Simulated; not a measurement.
# Ni4Sb2Te4Br, r2SCAN: a self-consistent calculation at fixed positions

Program: an electronic-structure code (development build), plane waves with its own PAW datasets. The cell is a crystal's, with a point defect. It was generated, and needn't be a real material.

## Input

Lengths are in Å, energies in eV and positions fractional. Keys for the starting density, mixing and convergence are left out.

```yaml
crystal:
  lattice:
    - [2.057518, 3.571767, 0.000786]
    - [-1.98728, 3.531215, 0.008725]
    - [-0.031849, 0.022031, 16.340512]
  atoms:
    - { symbol: Ni, position: [0.983466, 0.049546, 0.162793] }
    - { symbol: Ni, position: [0.001975, 0.940665, 0.672352] }
    - { symbol: Ni, position: [0.014817, 0.910046, 0.333212] }
    - { symbol: Ni, position: [0.081485, 0.971523, 0.83516] }
    - { symbol: Sb, position: [0.273312, 0.34459, 0.256722] }
    - { symbol: Sb, position: [0.633694, 0.692414, 0.757116] }
    - { symbol: Te, position: [0.33552, 0.337595, 0.572028] }
    - { symbol: Te, position: [0.610527, 0.650799, 0.078838] }
    - { symbol: Te, position: [0.305877, 0.272903, 0.918487] }
    - { symbol: Te, position: [0.678365, 0.719519, 0.387039] }
    - { symbol: Br, position: [0.938043, 0.965333, 0.50683] }
kpoints:
  mp_grid: { grid: [5, 5, 2], shift: [0.0, 0.0, 0.5] }
magnetization:
  spin_polarized: false
scf:
  occupations: { method: cold, width: 0.0128 }
  lower_state_search: "off"
hamiltonian:
  pseudopotentials: { kind: paw }
  xc: r2scan
basis:
  ecutwfc: 500
```

## Result

- Free energy: -67145.8800 eV per cell, -6104.1709 eV per atom (its zero depends on the PAW datasets)
- Energy extrapolated to zero smearing: -67145.8800 eV per cell
- Valence electrons: 173
- k-points at the start of the run: 25
- Spin: not polarised

Electrons near each atom are the smooth valence density's integral over a sphere (radii in Å: Ni 1.38, Sb 1.40, Te 1.40, Br 1.40). The spheres may overlap, only waves up to 11 Å⁻¹ are summed, and the values aren't ionic charges.

| Atom | Electrons |
|---|---|
| Ni 1 | 17.51 |
| Ni 2 | 17.51 |
| Ni 3 | 18.30 |
| Ni 4 | 17.82 |
| Sb 5 | 13.15 |
| Sb 6 | 13.13 |
| Te 7 | 14.31 |
| Te 8 | 14.03 |
| Te 9 | 14.06 |
| Te 10 | 14.54 |
| Br 11 | 6.51 |

Long-wave Fourier components of the smooth valence density, as its integral over the cell times exp(-iG·r), in electrons:

| h k l | d, Å | Re | Im |
|---|---|---|---|
| 0 0 1 | 16.340 | -4.10 | -2.41 |
| 0 0 2 | 8.170 | -28.8 | 5.51 |
| 0 0 3 | 5.447 | 0.52 | 0.00 |
| 0 0 4 | 4.085 | -28.8 | -12.1 |
| 1 1 0 | 3.551 | 22.3 | 1.41 |
| 1 0 0 | 3.545 | 29.7 | -11.0 |
| 0 1 0 | 3.485 | 33.2 | 12.6 |
| 1 1 1 | 3.472 | 3.34 | -18.3 |
| 1 1 -1 | 3.468 | -1.66 | -23.3 |
| 1 0 -1 | 3.466 | -12.9 | -0.94 |
| 1 0 1 | 3.463 | 1.98 | -7.88 |
| 0 1 1 | 3.411 | -3.05 | -3.69 |
| 0 1 -1 | 3.405 | 0.14 | -13.7 |
| 0 0 5 | 3.268 | -8.14 | 13.5 |

This state isn't known to be the ground state.
